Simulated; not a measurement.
# SH2, BLYP: a self-consistent calculation at fixed positions

Program: an electronic-structure code (development build), plane waves with its own PAW datasets. The cell is a known structure type with other elements put in, then strained and with its atoms displaced. It was generated, and needn't be a real material.

## Input

Lengths are in Å, energies in eV and positions fractional. Keys for the starting density, mixing and convergence are left out.

```yaml
crystal:
  lattice:
    - [-0.106816, 2.80717, 2.988715]
    - [2.934336, -0.097346, 2.979245]
    - [2.862773, 2.726137, -0.025783]
  atoms:
    - { symbol: S, position: [0.03092, 0.989953, 0.984321] }
    - { symbol: H, position: [0.210171, 0.270078, 0.269834] }
    - { symbol: H, position: [0.724118, 0.751078, 0.763945] }
kpoints:
  mp_grid: { grid: [5, 5, 5], shift: [0.0, 0.0, 0.0] }
magnetization:
  spin_polarized: false
scf:
  occupations: { method: fermi_dirac }
  lower_state_search: "off"
hamiltonian:
  pseudopotentials: { kind: paw }
  xc: blyp
basis:
  ecutwfc: 420
```

## Result

- Free energy: -933.9205 eV per cell, -311.3068 eV per atom (its zero depends on the PAW datasets)
- Energy extrapolated to zero smearing: -933.8994 eV per cell
- Valence electrons: 8
- k-points at the start of the run: 63
- Spin: not polarised

Electrons near each atom are the smooth valence density's integral over a sphere (radii in Å: S 1.32, H 0.66). The spheres may overlap, only waves up to 11 Å⁻¹ are summed, and the values aren't ionic charges.

| Atom | Electrons |
|---|---|
| S 1 | 4.79 |
| H 2 | 0.40 |
| H 3 | 0.40 |

Long-wave Fourier components of the smooth valence density, as the integral over the cell of the density times exp(-iG·r), in electrons:

| h k l | d, Å | Re | Im |
|---|---|---|---|
| 1 0 0 | 3.446 | 3.09 | -0.61 |
| 0 1 0 | 3.433 | 2.99 | 0.20 |
| 0 0 1 | 3.316 | 2.89 | 0.30 |
| 1 1 1 | 3.279 | 2.91 | -0.09 |
| 1 1 0 | 2.997 | 1.42 | -0.52 |
| 0 1 1 | 2.947 | 1.36 | 0.62 |
| 1 0 1 | 2.811 | 1.21 | -0.33 |
| 1 0 -1 | 2.114 | 1.57 | -0.03 |
| 1 -1 0 | 2.100 | 1.55 | -0.02 |
| 1 2 1 | 2.089 | 1.56 | 0.01 |
| 0 1 -1 | 2.057 | 1.49 | 0.02 |
| 2 1 1 | 2.044 | 1.44 | -0.01 |
| 1 1 2 | 1.974 | 1.30 | -0.01 |
| 1 -1 -1 | 1.809 | 0.39 | -0.15 |

This state isn't known to be the ground state.
